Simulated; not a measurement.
# F8Cs2As2, r2SCAN: a self-consistent calculation at fixed positions

Program: an electronic-structure code (development build), plane waves with its own PAW datasets. The cell is strained, with displaced atoms. It was generated, and needn't be a real material.

## Input

Lengths are in Å, energies in eV and positions fractional. Keys for the starting density, mixing and convergence are left out.

```yaml
crystal:
  lattice:
    - [6.7316, 0.001366, -0.007887]
    - [0.001009, 4.993206, 0.00974]
    - [-3.244538, 0.015092, 8.072926]
  atoms:
    - { symbol: F, position: [0.555964, 0.96074, 0.709321] }
    - { symbol: F, position: [0.465977, 0.492728, 0.305801] }
    - { symbol: Cs, position: [0.108885, 0.754604, 0.76652] }
    - { symbol: Cs, position: [0.944936, 0.292935, 0.225456] }
    - { symbol: F, position: [0.490558, 0.398801, 0.875461] }
    - { symbol: F, position: [0.542281, 0.893963, 0.143715] }
    - { symbol: As, position: [0.517211, 0.287593, 0.704949] }
    - { symbol: As, position: [0.455958, 0.788579, 0.321471] }
    - { symbol: F, position: [0.83445, 0.24343, 0.849077] }
    - { symbol: F, position: [0.18133, 0.824404, 0.182374] }
    - { symbol: F, position: [0.233066, 0.281591, 0.581798] }
    - { symbol: F, position: [0.755388, 0.840274, 0.428826] }
kpoints:
  mp_grid: { grid: [3, 4, 3], shift: [0.0, 0.5, 0.5] }
magnetization:
  spin_polarized: false
scf:
  occupations: { method: fermi_dirac, width: 0.021 }
  lower_state_search: "off"
hamiltonian:
  pseudopotentials: { kind: paw }
  xc: r2scan
total_charge: 1
basis:
  ecutwfc: 500
```

## Result

- Free energy: -27585.0647 eV per cell, -2298.7554 eV per atom (its zero depends on the PAW datasets)
- Energy extrapolated to zero smearing: -27585.0513 eV per cell
- Valence electrons: 103
- k-points at the start of the run: 18
- Spin: not polarised

Electrons near each atom are the smooth valence density's integral over a sphere (radii in Å: F 0.96, Cs 1.40, As 1.40). The spheres may overlap, only waves up to 11 Å⁻¹ are summed, and the values aren't ionic charges.

| Atom | Electrons |
|---|---|
| F 1 | 6.83 |
| F 2 | 7.04 |
| Cs 3 | 6.65 |
| Cs 4 | 6.66 |
| F 5 | 6.82 |
| F 6 | 6.68 |
| As 7 | 15.95 |
| As 8 | 16.39 |
| F 9 | 6.66 |
| F 10 | 6.74 |
| F 11 | 6.74 |
| F 12 | 6.69 |

Long-wave Fourier components of the smooth valence density, as its integral over the cell times exp(-iG·r), in electrons:

| h k l | d, Å | Re | Im |
|---|---|---|---|
| 0 0 1 | 8.069 | -8.14 | 0.27 |
| 1 0 0 | 6.243 | -32.7 | -1.95 |
| 1 0 -1 | 6.182 | 12.1 | 3.67 |
| 0 1 0 | 4.993 | 3.93 | 0.06 |
| 0 1 1 | 4.253 | 29.4 | -7.26 |
| 0 1 -1 | 4.239 | -31.8 | 0.73 |
| 1 0 1 | 4.231 | 1.96 | 1.24 |
| 1 0 -2 | 4.174 | 28.4 | 7.56 |
| 0 0 2 | 4.035 | -36.0 | 4.12 |
| 1 1 0 | 3.903 | 6.72 | 2.75 |
| 1 -1 0 | 3.896 | -5.05 | 8.26 |
| 1 -1 -1 | 3.887 | -36.3 | -7.99 |
| 1 1 -1 | 3.882 | 42.3 | -3.74 |
| 2 0 -1 | 3.365 | -3.80 | -1.12 |

This state isn't known to be the ground state.
